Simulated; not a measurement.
# Ca2In3GeP4, a composed functional: a self-consistent calculation at fixed positions

Program: an electronic-structure code (development build), plane waves with its own PAW datasets. The cell is a crystal's, with a point defect. It was generated, and needn't be a real material.

## Input

Lengths are in Å, energies in eV and positions fractional. Keys for the starting density, mixing and convergence are left out.

```yaml
crystal:
  lattice:
    - [1.984514, 3.367835, 0.055398]
    - [-1.925299, 3.333647, 0.026616]
    - [0.124572, 0.204944, 17.412971]
  atoms:
    - { symbol: Ca, position: [0.034455, 0.019369, 0.485098] }
    - { symbol: Ca, position: [0.056837, 0.986522, 0.999494] }
    - { symbol: In, position: [0.652073, 0.665057, 0.310212] }
    - { symbol: Ge, position: [0.386546, 0.234601, 0.815555] }
    - { symbol: In, position: [0.636642, 0.728903, 0.160579] }
    - { symbol: In, position: [0.343823, 0.247826, 0.656865] }
    - { symbol: P, position: [0.270652, 0.276379, 0.388407] }
    - { symbol: P, position: [0.71169, 0.701864, 0.899203] }
    - { symbol: P, position: [0.361946, 0.307352, 0.097501] }
    - { symbol: P, position: [0.705154, 0.643178, 0.600284] }
kpoints:
  mp_grid: { grid: [5, 5, 1], shift: [0.5, 0.5, 0.5] }
magnetization:
  spin_polarized: false
scf:
  occupations: { method: fermi_dirac }
  lower_state_search: "off"
hamiltonian:
  pseudopotentials: { kind: paw }
  xc:
    exchange: { pbe: { weight: 1.0, kappa: 0.709, mu: 0.2163 } }
    correlation: pbesol
basis:
  ecutwfc: 420
```

## Result

- Free energy: -27771.2417 eV per cell, -2777.1242 eV per atom (its zero depends on the PAW datasets)
- Energy extrapolated to zero smearing: -27771.1921 eV per cell
- Valence electrons: 93
- k-points at the start of the run: 13
- Spin: not polarised

Electrons near each atom are the smooth valence density's integral over a sphere (radii in Å: Ca 1.40, In 1.40, Ge 1.40, P 1.39). The spheres may overlap, only waves up to 11 Å⁻¹ are summed, and the values aren't ionic charges.

| Atom | Electrons |
|---|---|
| Ca 1 | 8.67 |
| Ca 2 | 8.59 |
| In 3 | 11.59 |
| Ge 4 | 12.72 |
| In 5 | 11.78 |
| In 6 | 11.75 |
| P 7 | 4.74 |
| P 8 | 4.49 |
| P 9 | 4.86 |
| P 10 | 4.81 |

Long-wave Fourier components of the smooth valence density, as its integral over the cell times exp(-iG·r), in electrons:

| h k l | d, Å | Re | Im |
|---|---|---|---|
| 0 0 1 | 17.408 | 0.87 | -0.41 |
| 0 0 2 | 8.704 | -4.54 | -1.91 |
| 0 0 3 | 5.803 | -0.65 | -0.61 |
| 0 0 4 | 4.352 | -9.78 | -4.72 |
| 0 0 5 | 3.482 | 2.67 | -4.65 |
| 1 0 0 | 3.402 | -14.0 | -3.68 |
| 1 0 1 | 3.354 | 15.4 | -0.64 |
| 0 1 0 | 3.351 | 4.62 | -3.87 |
| 1 1 0 | 3.350 | -18.1 | -6.22 |
| 1 0 -1 | 3.324 | -21.0 | 3.50 |
| 1 1 1 | 3.304 | -19.5 | -3.10 |
| 0 1 -1 | 3.291 | -22.8 | -1.00 |
| 0 1 1 | 3.291 | 26.0 | 8.37 |
| 1 1 -1 | 3.275 | 18.8 | 6.97 |

This state isn't known to be the ground state.
